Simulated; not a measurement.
# Li4Te2, r2SCAN0: a self-consistent calculation at fixed positions

Program: an electronic-structure code (development build), plane waves with its own PAW datasets. The cell is strained, with displaced atoms. It was generated, and needn't be a real material.

## Input

Lengths are in Å, energies in eV and positions fractional. Keys for the starting density, mixing and convergence are left out.

```yaml
crystal:
  lattice:
    - [-3.251764, -0.006528, 3.274671]
    - [3.228832, 0.009871, 3.251739]
    - [0.016399, 6.482535, 0.003343]
  atoms:
    - { symbol: Li, position: [0.014087, 0.515062, 0.241016] }
    - { symbol: Li, position: [0.481568, 0.005077, 0.74662] }
    - { symbol: Li, position: [0.005094, 0.522937, 0.746912] }
    - { symbol: Li, position: [0.517943, 0.023649, 0.226269] }
    - { symbol: Te, position: [0.017418, 0.006717, 0.005861] }
    - { symbol: Te, position: [0.475457, 0.482644, 0.499105] }
kpoints:
  mp_grid: { grid: [2, 2, 2], shift: [0, 0, 0] }
magnetization:
  spin_polarized: false
scf:
  occupations: { method: fermi_dirac }
hamiltonian:
  pseudopotentials: { kind: paw }
  xc: r2scan0
basis:
  ecutwfc: 500
```

## Result

The hybrid ran on the mesh above. Its free energy and density were then corrected to a 4×4×3 mesh, by adding the change that an r2SCAN run showed between the two meshes.

- Free energy: -14817.4510 eV per cell, -2469.5752 eV per atom (its zero depends on the PAW datasets)
- Valence electrons: 44
- k-points at the start of the run: 8
- Spin: not polarised

Electrons near each atom are the smooth valence density's integral over a sphere (radii in Å: Li 1.40, Te 1.40). The spheres may overlap, only waves up to 11 Å⁻¹ are summed, and the values aren't ionic charges.

| Atom | Electrons |
|---|---|
| Li 1 | 2.65 |
| Li 2 | 2.62 |
| Li 3 | 2.61 |
| Li 4 | 2.65 |
| Te 5 | 14.29 |
| Te 6 | 14.27 |

Long-wave Fourier components of the smooth valence density, as the integral over the cell of the density times exp(-iG·r), in electrons:

| h k l | d, Å | Re | Im |
|---|---|---|---|
| 0 0 1 | 6.482 | 0.37 | -0.57 |
| 1 0 0 | 4.615 | 0.10 | -3.63 |
| 0 1 0 | 4.582 | 0.07 | -1.78 |
| 1 0 -1 | 3.765 | 21.8 | 0.91 |
| 1 0 1 | 3.754 | 22.4 | 0.17 |
| 0 1 1 | 3.749 | 22.2 | 0.42 |
| 0 1 -1 | 3.734 | 22.9 | 1.03 |
| 1 1 0 | 3.263 | 12.3 | 2.14 |
| 0 0 2 | 3.241 | 12.6 | -1.57 |
| 1 -1 0 | 3.240 | 12.6 | -0.80 |
| 1 1 1 | 2.916 | 0.52 | -4.15 |
| 1 1 -1 | 2.913 | -0.67 | -3.23 |
| 1 -1 -1 | 2.904 | -0.68 | -0.67 |
| 1 -1 1 | 2.893 | 0.07 | -1.41 |

This state isn't known to be the ground state.
